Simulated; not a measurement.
# Fe4C4O12, PBE +U: a self-consistent calculation at fixed positions

Program: an electronic-structure code (development build), plane waves with its own PAW datasets. The cell matches entry 9015685 of the Crystallography Open Database, at 1.028 times its volume per atom.

## Input

Lengths are in Å, energies in eV and positions fractional. Keys for the starting density, mixing and convergence are left out.

```yaml
crystal:
  lattice:
    - [2.19167576, -1.26535842, 8.40874784]
    - [-2.19167576, 1.26536852, 4.20437392]
    - [2.19167576, 3.79609546, 0.0]
  atoms:
    - { symbol: Fe, position: [0.0, 0.0, 0.0] }
    - { symbol: Fe, position: [0.5, 0.0, 0.5] }
    - { symbol: Fe, position: [0.0, 0.5, 0.5] }
    - { symbol: Fe, position: [0.5, 0.5, 0.0] }
    - { symbol: C, position: [0.25, 0.25, 0.0] }
    - { symbol: C, position: [0.75, 0.25, 0.5] }
    - { symbol: C, position: [0.25, 0.75, 0.5] }
    - { symbol: C, position: [0.75, 0.75, 0.0] }
    - { symbol: O, position: [0.39505, 0.9599, 0.14505] }
    - { symbol: O, position: [0.89505, 0.9599, 0.64505] }
    - { symbol: O, position: [0.10495, 0.5401, 0.14505] }
    - { symbol: O, position: [0.60495, 0.5401, 0.64505] }
    - { symbol: O, position: [0.25, 0.25, 0.7099] }
    - { symbol: O, position: [0.75, 0.25, 0.2099] }
    - { symbol: O, position: [0.10495, 0.0401, 0.35495] }
    - { symbol: O, position: [0.60495, 0.0401, 0.85495] }
    - { symbol: O, position: [0.39505, 0.4599, 0.35495] }
    - { symbol: O, position: [0.89505, 0.4599, 0.85495] }
    - { symbol: O, position: [0.25, 0.75, 0.7901] }
    - { symbol: O, position: [0.75, 0.75, 0.2901] }
kpoints:
  mp_grid: { grid: [3, 5, 4], shift: [0.5, 0.0, 0.0] }
magnetization:
  spin_polarized: false
scf:
  occupations: { method: fermi_dirac, width: 0.0188 }
hamiltonian:
  pseudopotentials: { kind: paw }
  xc: pbe
  hubbard:
    projectors: all-electron-ortho-atomic
    sites: [{ species: Fe, l: d, u_eff: 1.72 }]
basis:
  ecutwfc: 420
```

## Result

- Free energy: -25719.1081 eV per cell, -1285.9554 eV per atom (its zero depends on the PAW datasets)
- Energy extrapolated to zero smearing: -25719.1081 eV per cell
- Valence electrons: 152
- k-points at the start of the run: 24
- Spin: not polarised

Electrons near each atom are the smooth valence density's integral over a sphere (radii in Å: Fe 1.40, C 1.06, O 0.95). The spheres may overlap, only waves up to 11 Å⁻¹ are summed, and the values aren't ionic charges.

| Atom | Electrons |
|---|---|
| Fe 1 | 17.40 |
| Fe 2 | 17.40 |
| Fe 3 | 17.40 |
| Fe 4 | 17.40 |
| C 5 | 6.19 |
| C 6 | 6.19 |
| C 7 | 6.19 |
| C 8 | 6.19 |
| O 9 | 6.12 |
| O 10 | 6.12 |
| O 11 | 6.12 |
| O 12 | 6.12 |
| O 13 | 6.12 |
| O 14 | 6.12 |
| O 15 | 6.12 |
| O 16 | 6.12 |
| O 17 | 6.12 |
| O 18 | 6.12 |
| O 19 | 6.12 |
| O 20 | 6.12 |

Eigenvalues of the Hubbard occupation matrices (for one spin):

- Fe 1 3d: 0.23 0.23 0.96 0.96 0.96
- Fe 2 3d: 0.23 0.23 0.96 0.96 0.96
- Fe 3 3d: 0.23 0.23 0.96 0.96 0.96
- Fe 4 3d: 0.23 0.23 0.96 0.96 0.96

Long-wave Fourier components of the smooth valence density, as its integral over the cell times exp(-iG·r), in electrons:

| h k l | d, Å | Re | Im |
|---|---|---|---|
| 1 1 1 | 3.252 | 29.6 | 0.00 |
| 1 1 -1 | 3.252 | 29.6 | 0.00 |
| 2 0 0 | 3.252 | 29.6 | 0.00 |
| 2 2 0 | 2.426 | 53.7 | 0.00 |
| 3 1 1 | 2.426 | 53.7 | 0.00 |
| 3 1 -1 | 2.426 | 53.7 | 0.00 |
| 0 0 2 | 2.192 | 23.4 | 0.00 |
| 1 -1 -1 | 2.192 | 23.4 | 0.00 |
| 1 -1 1 | 2.192 | 23.4 | 0.00 |
| 4 2 0 | 2.102 | -8.32 | 0.00 |
| 1 2 -1 | 1.944 | 28.3 | 0.00 |
| 1 2 1 | 1.944 | -28.3 | 0.00 |
| 2 1 -2 | 1.944 | -28.3 | 0.00 |
| 2 1 2 | 1.944 | 28.3 | 0.00 |

This state isn't known to be the ground state.
